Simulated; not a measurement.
# Pr7Hg7, a composed functional: a self-consistent calculation at fixed positions

Program: an electronic-structure code (development build), plane waves with its own PAW datasets. The cell is a slab in vacuum. It was generated, and needn't be a real material.

## Input

Lengths are in Å, energies in eV and positions fractional. Keys for the starting density, mixing and convergence are left out.

```yaml
crystal:
  lattice:
    - [3.6385, 0.0, 0.0]
    - [0.050402, -3.750729, 0.0]
    - [0.0, 0.0, 33.195503]
  atoms:
    - { symbol: Pr, position: [0.494443, 0.524103, 0.093132] }
    - { symbol: Pr, position: [0.561434, 0.39312, 0.205398] }
    - { symbol: Pr, position: [0.371684, 0.404518, 0.305547] }
    - { symbol: Pr, position: [0.446341, 0.37051, 0.414565] }
    - { symbol: Pr, position: [0.438576, 0.379778, 0.538427] }
    - { symbol: Pr, position: [0.30705, 0.187494, 0.645086] }
    - { symbol: Pr, position: [0.330819, 0.278487, 0.763785] }
    - { symbol: Hg, position: [0.968253, 0.949384, 0.024203] }
    - { symbol: Hg, position: [0.053109, 0.947587, 0.139078] }
    - { symbol: Hg, position: [0.989799, 0.927305, 0.234136] }
    - { symbol: Hg, position: [0.877624, 0.821692, 0.366899] }
    - { symbol: Hg, position: [0.002892, 0.83173, 0.468604] }
    - { symbol: Hg, position: [0.971871, 0.811952, 0.591613] }
    - { symbol: Hg, position: [0.808527, 0.685953, 0.702146] }
kpoints:
  mp_grid: { grid: [5, 5, 1], shift: [0.5, 0.0, 0.0] }
magnetization:
  spin_polarized: false
scf:
  occupations: { method: fermi_dirac }
  lower_state_search: "off"
hamiltonian:
  pseudopotentials: { kind: paw }
  xc: { exchange: b88, correlation: pbe }
basis:
  ecutwfc: 420
```

## Result

- Free energy: -145707.2081 eV per cell, -10407.6577 eV per atom (its zero depends on the PAW datasets)
- Energy extrapolated to zero smearing: -145705.5650 eV per cell
- Valence electrons: 231
- k-points at the start of the run: 13
- Spin: not polarised

Electrons near each atom are the smooth valence density's integral over a sphere (radii in Å: Pr 1.40, Hg 1.40). The spheres may overlap, only waves up to 11 Å⁻¹ are summed, and the values aren't ionic charges.

| Atom | Electrons |
|---|---|
| Pr 1 | 10.53 |
| Pr 2 | 10.75 |
| Pr 3 | 10.46 |
| Pr 4 | 10.55 |
| Pr 5 | 10.46 |
| Pr 6 | 10.57 |
| Pr 7 | 10.43 |
| Hg 8 | 18.51 |
| Hg 9 | 18.81 |
| Hg 10 | 19.01 |
| Hg 11 | 18.81 |
| Hg 12 | 18.69 |
| Hg 13 | 18.89 |
| Hg 14 | 18.70 |

Long-wave Fourier components of the smooth valence density, as its integral over the cell times exp(-iG·r), in electrons:

| h k l | d, Å | Re | Im |
|---|---|---|---|
| 0 0 1 | 33.196 | -41.5 | -39.0 |
| 0 0 2 | 16.598 | -9.79 | -46.1 |
| 0 0 3 | 11.065 | 11.3 | -23.4 |
| 0 0 4 | 8.299 | 4.16 | 8.87 |
| 0 0 5 | 6.639 | 15.7 | -2.60 |
| 0 0 6 | 5.533 | -9.39 | -16.7 |
| 0 0 7 | 4.742 | 6.76 | -8.15 |
| 0 0 8 | 4.149 | 20.7 | 18.7 |
| 0 1 0 | 3.751 | 26.3 | 37.1 |
| 0 1 1 | 3.727 | 17.7 | -31.4 |
| 0 1 -1 | 3.727 | 5.78 | 2.50 |
| 0 0 9 | 3.688 | 18.6 | -47.6 |
| 0 1 2 | 3.659 | 18.3 | -1.02 |
| 0 1 -2 | 3.659 | 3.51 | 23.1 |

This state isn't known to be the ground state.
